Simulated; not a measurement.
# Sn8Au2, a composed functional: a self-consistent calculation at fixed positions

Program: an electronic-structure code (development build), plane waves with its own PAW datasets. The cell is a known structure type with other elements put in, at an estimated volume. It was generated, and needn't be a real material.

## Input

Lengths are in Å, energies in eV and positions fractional. Keys for the starting density, mixing and convergence are left out.

```yaml
crystal:
  lattice:
    - [-6.458725, 0.0, 0.0]
    - [0.0, -6.512001, 0.0]
    - [0.0, 3.256001, 5.785739]
  atoms:
    - { symbol: Sn, position: [0.8298, 0.803, 0.2622] }
    - { symbol: Sn, position: [0.1702, 0.4592, 0.2622] }
    - { symbol: Sn, position: [0.6702, 0.303, 0.2622] }
    - { symbol: Sn, position: [0.3298, 0.9592, 0.2622] }
    - { symbol: Au, position: [0.0, 0.0, 0.0] }
    - { symbol: Au, position: [0.5, 0.5, 0.0] }
    - { symbol: Sn, position: [0.6697, 0.7114, 0.7552] }
    - { symbol: Sn, position: [0.3303, 0.0438, 0.7552] }
    - { symbol: Sn, position: [0.8303, 0.2114, 0.7552] }
    - { symbol: Sn, position: [0.1697, 0.5438, 0.7552] }
kpoints:
  mp_grid: { grid: [2, 2, 2], shift: [0, 0, 0] }
magnetization:
  spin_polarized: false
scf:
  occupations: { method: fermi_dirac }
hamiltonian:
  pseudopotentials: { kind: paw }
  xc:
    exchange: hjs_pbesol
    correlation: pbesol
    exx: { coeff: 0.336, omega: 0.234 }
basis:
  ecutwfc: 420
```

## Result

The hybrid ran on the mesh above. Its free energy and density were then corrected to a 3×3×3 mesh, by adding the change that a PBEsol run showed between the two meshes.

- Free energy: -73979.5222 eV per cell, -7397.9522 eV per atom (its zero depends on the PAW datasets)
- Valence electrons: 150
- k-points at the start of the run: 6
- Spin: not polarised

Electrons near each atom are the smooth valence density's integral over a sphere (radii in Å: Sn 1.40, Au 1.40). The spheres may overlap, only waves up to 11 Å⁻¹ are summed, and the values aren't ionic charges.

| Atom | Electrons |
|---|---|
| Sn 1 | 12.18 |
| Sn 2 | 12.18 |
| Sn 3 | 12.18 |
| Sn 4 | 12.18 |
| Au 5 | 18.07 |
| Au 6 | 18.07 |
| Sn 7 | 12.20 |
| Sn 8 | 12.20 |
| Sn 9 | 12.20 |
| Sn 10 | 12.20 |

Long-wave Fourier components of the smooth valence density, as its integral over the cell times exp(-iG·r), in electrons:

| h k l | d, Å | Re | Im |
|---|---|---|---|
| 0 0 1 | 5.786 | 30.9 | 0.12 |
| 1 1 0 | 4.263 | 16.0 | -0.11 |
| 1 -1 0 | 4.263 | 16.0 | 0.11 |
| 1 1 -1 | 4.263 | 16.0 | 0.11 |
| 1 -1 1 | 4.263 | 16.0 | -0.11 |
| 0 2 -1 | 3.256 | -11.4 | 0.00 |
| 2 0 0 | 3.229 | -11.9 | 0.00 |
| 1 1 1 | 2.952 | 34.0 | -1.26 |
| 1 1 -2 | 2.952 | 34.0 | 1.26 |
| 1 -1 2 | 2.952 | 34.0 | -1.26 |
| 1 -1 -1 | 2.952 | 34.0 | 1.26 |
| 1 2 -1 | 2.907 | -1.01 | 0.00 |
| 1 -2 1 | 2.907 | 1.01 | 0.00 |
| 0 0 2 | 2.893 | -39.8 | 6.86 |

This state isn't known to be the ground state.
